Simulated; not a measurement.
# Si2DyIr2, a composed functional: a self-consistent calculation at fixed positions

Program: an electronic-structure code (development build), plane waves with its own PAW datasets. The cell is strained, with displaced atoms. It was generated, and needn't be a real material.

## Input

Lengths are in Å, energies in eV and positions fractional. Keys for the starting density, mixing and convergence are left out.

```yaml
crystal:
  lattice:
    - [-0.0067, 4.006678, -0.004388]
    - [3.96997, -0.0067, -0.006313]
    - [1.989366, 2.005362, -4.889503]
  atoms:
    - { symbol: Si, position: [0.374131, 0.385963, 0.262386] }
    - { symbol: Si, position: [0.664264, 0.640484, 0.744141] }
    - { symbol: Dy, position: [0.007927, 0.020861, 0.977947] }
    - { symbol: Ir, position: [0.749366, 0.251117, 0.495924] }
    - { symbol: Ir, position: [0.229403, 0.756721, 0.493157] }
kpoints:
  mp_grid: { grid: [5, 5, 4], shift: [0.5, 0.0, 0.0] }
magnetization:
  spin_polarized: false
scf:
  occupations: { method: cold, width: 0.0547 }
hamiltonian:
  pseudopotentials: { kind: paw }
  xc: { exchange: r2scan, correlation: pbesol }
basis:
  ecutwfc: 500
```

## Result

- Free energy: -35835.7561 eV per cell, -7167.1512 eV per atom (its zero depends on the PAW datasets)
- Energy extrapolated to zero smearing: -35835.7529 eV per cell
- Valence electrons: 62
- k-points at the start of the run: 51
- Spin: not polarised

Electrons near each atom are the smooth valence density's integral over a sphere (radii in Å: Si 1.40, Dy 1.40, Ir 1.40). The spheres may overlap, only waves up to 11 Å⁻¹ are summed, and the values aren't ionic charges.

| Atom | Electrons |
|---|---|
| Si 1 | 4.50 |
| Si 2 | 4.50 |
| Dy 3 | 17.89 |
| Ir 4 | 16.58 |
| Ir 5 | 16.64 |

Long-wave Fourier components of the smooth valence density, as its integral over the cell times exp(-iG·r), in electrons:

| h k l | d, Å | Re | Im |
|---|---|---|---|
| 0 0 1 | 4.884 | -11.6 | 1.32 |
| 1 0 1 | 3.710 | 10.0 | 1.50 |
| 1 0 0 | 3.704 | 13.8 | -0.35 |
| 0 1 1 | 3.682 | 11.8 | 0.35 |
| 0 1 0 | 3.674 | 12.2 | -1.68 |
| 1 -1 0 | 2.825 | -4.93 | -0.85 |
| 1 1 1 | 2.815 | -4.99 | -2.43 |
| 1 0 2 | 2.530 | 12.9 | 2.51 |
| 1 0 -1 | 2.524 | 10.9 | -2.20 |
| 0 1 2 | 2.522 | 11.8 | 1.48 |
| 0 1 -1 | 2.514 | 11.0 | -2.96 |
| 1 -1 -1 | 2.446 | 26.1 | 0.31 |
| 1 -1 1 | 2.445 | 26.0 | 4.29 |
| 1 1 2 | 2.443 | 26.2 | 2.78 |

This state isn't known to be the ground state.
